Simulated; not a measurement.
# S4Tl3Ta, r2SCAN: a self-consistent calculation at fixed positions

Program: an electronic-structure code (development build), plane waves with its own PAW datasets. The cell is a slab in vacuum. It was generated, and needn't be a real material.

## Input

Lengths are in Å, energies in eV and positions fractional. Keys for the starting density, mixing and convergence are left out.

```yaml
crystal:
  lattice:
    - [6.494202, 0.0, 0.0]
    - [-2.108867, -6.136797, 0.0]
    - [0.0, 0.0, 20.95414833]
  atoms:
    - { symbol: S, position: [0.244126, 0.066666, 0.4056476] }
    - { symbol: S, position: [0.245544, 0.404969, 0.5943524] }
    - { symbol: S, position: [0.558278, 0.003256, 0.59112113] }
    - { symbol: S, position: [0.727823, 0.605616, 0.50874171] }
    - { symbol: Tl, position: [0.851277, 0.12271, 0.45156391] }
    - { symbol: Tl, position: [0.111757, 0.914347, 0.57880949] }
    - { symbol: Tl, position: [0.368949, 0.688895, 0.45488415] }
    - { symbol: Ta, position: [0.601286, 0.352282, 0.58822509] }
kpoints:
  mp_grid: { grid: [3, 3, 1], shift: [0.0, 0.0, 0.0] }
magnetization:
  spin_polarized: false
scf:
  occupations: { method: fermi_dirac }
  lower_state_search: "off"
hamiltonian:
  pseudopotentials: { kind: paw }
  xc: r2scan
efield:
  axis: 3
  dipole_correction: true
basis:
  ecutwfc: 500
```

## Result

- Free energy: -47943.3574 eV per cell, -5992.9197 eV per atom (its zero depends on the PAW datasets)
- Energy extrapolated to zero smearing: -47943.2579 eV per cell
- Valence electrons: 76
- k-points at the start of the run: 5
- Spin: not polarised

Electrons near each atom are the smooth valence density's integral over a sphere (radii in Å: S 1.32, Tl 1.40, Ta 1.40). The spheres may overlap, only waves up to 11 Å⁻¹ are summed, and the values aren't ionic charges.

| Atom | Electrons |
|---|---|
| S 1 | 5.03 |
| S 2 | 5.20 |
| S 3 | 5.45 |
| S 4 | 5.36 |
| Tl 5 | 11.14 |
| Tl 6 | 11.18 |
| Tl 7 | 11.14 |
| Ta 8 | 11.20 |

Long-wave Fourier components of the smooth valence density, as its integral over the cell times exp(-iG·r), in electrons:

| h k l | d, Å | Re | Im |
|---|---|---|---|
| 0 0 1 | 20.954 | -67.2 | 8.84 |
| 0 0 2 | 10.477 | 44.5 | -13.2 |
| 0 0 3 | 6.985 | -16.6 | 10.9 |
| 1 0 0 | 6.142 | -6.27 | -3.55 |
| 0 1 0 | 6.137 | 8.35 | -2.44 |
| 1 0 1 | 5.894 | 4.41 | -0.81 |
| 1 0 -1 | 5.894 | 6.02 | 5.15 |
| 0 1 1 | 5.889 | -4.36 | -1.45 |
| 0 1 -1 | 5.889 | -9.57 | 3.46 |
| 1 0 2 | 5.298 | -1.47 | 5.73 |
| 1 0 -2 | 5.298 | -3.71 | -3.24 |
| 0 1 2 | 5.295 | -0.82 | 6.34 |
| 0 1 -2 | 5.295 | 7.48 | -1.31 |
| 1 -1 0 | 5.284 | 1.36 | -2.32 |

This state isn't known to be the ground state.
